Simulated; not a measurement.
# Os8I4, a composed functional: a self-consistent calculation at fixed positions

Program: an electronic-structure code (development build), plane waves with its own PAW datasets. The cell is a known structure type with other elements put in, then strained and with its atoms displaced. It was generated, and needn't be a real material.

## Input

Lengths are in Å, energies in eV and positions fractional. Keys for the starting density, mixing and convergence are left out.

```yaml
crystal:
  lattice:
    - [5.783094, -0.05122, -0.012641]
    - [-2.935904, 5.115586, -0.01233]
    - [-0.020771, -0.035387, 9.957686]
  atoms:
    - { symbol: Os, position: [0.81597, 0.658352, 0.23732] }
    - { symbol: Os, position: [0.167846, 0.825547, 0.756174] }
    - { symbol: Os, position: [0.358168, 0.184753, 0.254663] }
    - { symbol: Os, position: [0.122372, 0.358855, 0.754571] }
    - { symbol: Os, position: [0.83241, 0.151746, 0.257999] }
    - { symbol: Os, position: [0.646613, 0.818865, 0.752477] }
    - { symbol: I, position: [0.335471, 0.704255, 0.041897] }
    - { symbol: I, position: [0.681617, 0.368474, 0.549712] }
    - { symbol: I, position: [0.347463, 0.687041, 0.456945] }
    - { symbol: I, position: [0.671629, 0.362903, 0.935173] }
    - { symbol: Os, position: [0.989981, 0.990146, 0.009965] }
    - { symbol: Os, position: [0.009509, 0.057257, 0.497179] }
kpoints:
  mp_grid: { grid: [4, 4, 2], shift: [0.0, 0.0, 0.0] }
magnetization:
  spin_polarized: false
scf:
  occupations: { method: fermi_dirac }
  lower_state_search: "off"
hamiltonian:
  pseudopotentials: { kind: paw }
  xc: { exchange: r2scan, correlation: pbe }
basis:
  ecutwfc: 500
```

## Result

- Free energy: -121244.5276 eV per cell, -10103.7106 eV per atom (its zero depends on the PAW datasets)
- Energy extrapolated to zero smearing: -121244.1409 eV per cell
- Valence electrons: 196
- k-points at the start of the run: 20
- Spin: not polarised

Electrons near each atom are the smooth valence density's integral over a sphere (radii in Å: Os 1.40, I 1.40). The spheres may overlap, only waves up to 11 Å⁻¹ are summed, and the values aren't ionic charges.

| Atom | Electrons |
|---|---|
| Os 1 | 14.37 |
| Os 2 | 14.40 |
| Os 3 | 14.37 |
| Os 4 | 14.40 |
| Os 5 | 14.39 |
| Os 6 | 14.35 |
| I 7 | 14.90 |
| I 8 | 14.91 |
| I 9 | 14.90 |
| I 10 | 14.90 |
| Os 11 | 14.29 |
| Os 12 | 14.27 |

Long-wave Fourier components of the smooth valence density, as its integral over the cell times exp(-iG·r), in electrons:

| h k l | d, Å | Re | Im |
|---|---|---|---|
| 0 0 1 | 9.957 | 0.71 | 1.65 |
| 0 1 0 | 5.089 | 6.19 | 3.24 |
| 1 -1 0 | 5.066 | 5.95 | 3.02 |
| 1 0 0 | 4.990 | 9.77 | 4.62 |
| 0 0 2 | 4.979 | -7.04 | 3.07 |
| 0 1 -1 | 4.545 | 11.8 | 14.7 |
| 0 1 1 | 4.518 | -8.35 | 0.48 |
| 1 -1 -1 | 4.516 | 8.25 | 1.75 |
| 1 -1 1 | 4.515 | -8.93 | -13.0 |
| 1 0 -1 | 4.474 | -6.61 | -2.40 |
| 1 0 1 | 4.448 | 8.51 | 3.12 |
| 0 1 -2 | 3.572 | -8.80 | 1.97 |
| 1 -1 -2 | 3.551 | -2.82 | 2.19 |
| 1 -1 2 | 3.551 | -5.42 | -1.72 |

This state isn't known to be the ground state.
